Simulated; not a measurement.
# Ba3NiIn2O9, PBE: a self-consistent calculation at fixed positions

Program: an electronic-structure code (development build), plane waves with its own PAW datasets. The cell is a known structure type with other elements put in, then strained and with its atoms displaced. It was generated, and needn't be a real material.

## Input

Lengths are in Å, energies in eV and positions fractional. Keys for the starting density, mixing and convergence are left out.

```yaml
crystal:
  lattice:
    - [5.950857, 0.184285, -0.063008]
    - [-2.815828, 5.211363, 0.227236]
    - [-0.077455, 0.277838, 7.283958]
  atoms:
    - { symbol: Ba, position: [0.327476, 0.672849, 0.652047] }
    - { symbol: Ba, position: [0.666083, 0.332367, 0.337187] }
    - { symbol: Ba, position: [0.014478, 0.997622, 0.98879] }
    - { symbol: Ni, position: [0.009298, 0.004586, 0.490893] }
    - { symbol: In, position: [0.333489, 0.658175, 0.179974] }
    - { symbol: In, position: [0.657732, 0.325361, 0.813978] }
    - { symbol: O, position: [0.506316, 0.986449, 0.002439] }
    - { symbol: O, position: [0.005062, 0.489396, 0.987884] }
    - { symbol: O, position: [0.498819, 0.504889, 0.002096] }
    - { symbol: O, position: [0.167492, 0.340013, 0.318041] }
    - { symbol: O, position: [0.660653, 0.81377, 0.328728] }
    - { symbol: O, position: [0.170717, 0.84312, 0.319522] }
    - { symbol: O, position: [0.324225, 0.158433, 0.674697] }
    - { symbol: O, position: [0.833322, 0.661134, 0.677253] }
    - { symbol: O, position: [0.827441, 0.173695, 0.673554] }
kpoints:
  mp_grid: { grid: [4, 4, 3], shift: [0.5, 0.0, 0.5] }
magnetization:
  spin_polarized: false
scf:
  occupations: { method: fermi_dirac }
  lower_state_search: "off"
hamiltonian:
  pseudopotentials: { kind: paw }
  xc: pbe
basis:
  ecutwfc: 420
```

## Result

- Free energy: -39990.7559 eV per cell, -2666.0504 eV per atom (its zero depends on the PAW datasets)
- Energy extrapolated to zero smearing: -39990.5280 eV per cell
- Valence electrons: 128
- k-points at the start of the run: 24
- Spin: not polarised

Electrons near each atom are the smooth valence density's integral over a sphere (radii in Å: Ba 1.40, Ni 1.38, In 1.40, O 0.95). The spheres may overlap, only waves up to 11 Å⁻¹ are summed, and the values aren't ionic charges.

| Atom | Electrons |
|---|---|
| Ba 1 | 7.34 |
| Ba 2 | 7.34 |
| Ba 3 | 7.35 |
| Ni 4 | 17.18 |
| In 5 | 12.07 |
| In 6 | 11.96 |
| O 7 | 5.56 |
| O 8 | 5.50 |
| O 9 | 5.54 |
| O 10 | 5.62 |
| O 11 | 5.53 |
| O 12 | 5.56 |
| O 13 | 5.57 |
| O 14 | 5.56 |
| O 15 | 5.58 |

Long-wave Fourier components of the smooth valence density, as its integral over the cell times exp(-iG·r), in electrons:

| h k l | d, Å | Re | Im |
|---|---|---|---|
| 0 0 1 | 7.267 | -6.34 | -0.36 |
| 1 0 0 | 5.322 | 5.03 | -2.23 |
| 0 1 0 | 5.285 | 5.23 | -0.34 |
| 1 -1 0 | 5.047 | 5.67 | -0.29 |
| 0 1 1 | 4.437 | -2.91 | 0.83 |
| 1 0 1 | 4.327 | -33.1 | 0.17 |
| 1 0 -1 | 4.261 | -2.98 | -0.07 |
| 1 -1 -1 | 4.261 | -33.0 | 3.80 |
| 0 1 -1 | 4.127 | -33.0 | 0.08 |
| 1 -1 1 | 4.038 | -2.17 | -0.62 |
| 0 0 2 | 3.634 | 0.69 | 1.76 |
| 1 1 0 | 3.117 | 26.2 | -2.32 |
| 0 1 2 | 3.106 | 25.8 | 2.69 |
| 1 -1 -2 | 3.032 | 6.97 | -0.74 |

This state isn't known to be the ground state.
